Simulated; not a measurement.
# Ca5Pr, a composed functional: a self-consistent calculation at fixed positions

Program: an electronic-structure code (development build), plane waves with its own PAW datasets. The cell is a known structure type with other elements put in, at an estimated volume. It was generated, and needn't be a real material.

## Input

Lengths are in Å, energies in eV and positions fractional. Keys for the starting density, mixing and convergence are left out.

```yaml
crystal:
  lattice:
    - [3.137392, 5.434118, 0.0]
    - [-3.137392, 5.434118, 0.0]
    - [0.0, 0.0, 4.986268]
  atoms:
    - { symbol: Ca, position: [0.3333, 0.3334, 0.0] }
    - { symbol: Ca, position: [0.6666, 0.6667, 0.0] }
    - { symbol: Ca, position: [0.5, 0.5, 0.5] }
    - { symbol: Ca, position: [0.5, 0.0, 0.5] }
    - { symbol: Ca, position: [0.0, 0.5, 0.5] }
    - { symbol: Pr, position: [0.0, 0.0, 0.0] }
kpoints:
  mp_grid: { grid: [4, 4, 4], shift: [0.0, 0.0, 0.0] }
magnetization:
  spin_polarized: false
scf:
  occupations: { method: gaussian, width: 0.0501 }
  lower_state_search: "off"
hamiltonian:
  pseudopotentials: { kind: paw }
  xc:
    exchange: { pbe: { weight: 1.0, kappa: 1.205, mu: 0.242 } }
    correlation: pbe
basis:
  ecutwfc: 420
```

## Result

- Free energy: -16089.2567 eV per cell, -2681.5428 eV per atom (its zero depends on the PAW datasets)
- Energy extrapolated to zero smearing: -16089.2254 eV per cell
- Valence electrons: 63
- k-points at the start of the run: 21
- Spin: not polarised

Electrons near each atom are the smooth valence density's integral over a sphere (radii in Å: Ca 1.40, Pr 1.40). The spheres may overlap, only waves up to 11 Å⁻¹ are summed, and the values aren't ionic charges.

| Atom | Electrons |
|---|---|
| Ca 1 | 8.70 |
| Ca 2 | 8.70 |
| Ca 3 | 8.70 |
| Ca 4 | 8.70 |
| Ca 5 | 8.70 |
| Pr 6 | 10.38 |

Long-wave Fourier components of the smooth valence density, as its integral over the cell times exp(-iG·r), in electrons:

| h k l | d, Å | Re | Im |
|---|---|---|---|
| 0 1 0 | 5.434 | -6.36 | 0.00 |
| 1 0 0 | 5.434 | -6.36 | 0.00 |
| 1 1 0 | 5.434 | -6.36 | 0.00 |
| 0 0 1 | 4.986 | 1.47 | 0.00 |
| 0 1 1 | 3.674 | 7.11 | 0.00 |
| 0 1 -1 | 3.674 | 7.11 | 0.00 |
| 1 0 1 | 3.674 | 7.11 | 0.00 |
| 1 0 -1 | 3.674 | 7.11 | 0.00 |
| 1 1 1 | 3.674 | 7.11 | 0.00 |
| 1 1 -1 | 3.674 | 7.11 | 0.00 |
| 1 -1 0 | 3.137 | 11.7 | 0.01 |
| 1 2 0 | 3.137 | 11.7 | 0.00 |
| 2 1 0 | 3.137 | 11.7 | 0.00 |
| 0 2 0 | 2.717 | 15.1 | 0.00 |

This state isn't known to be the ground state.
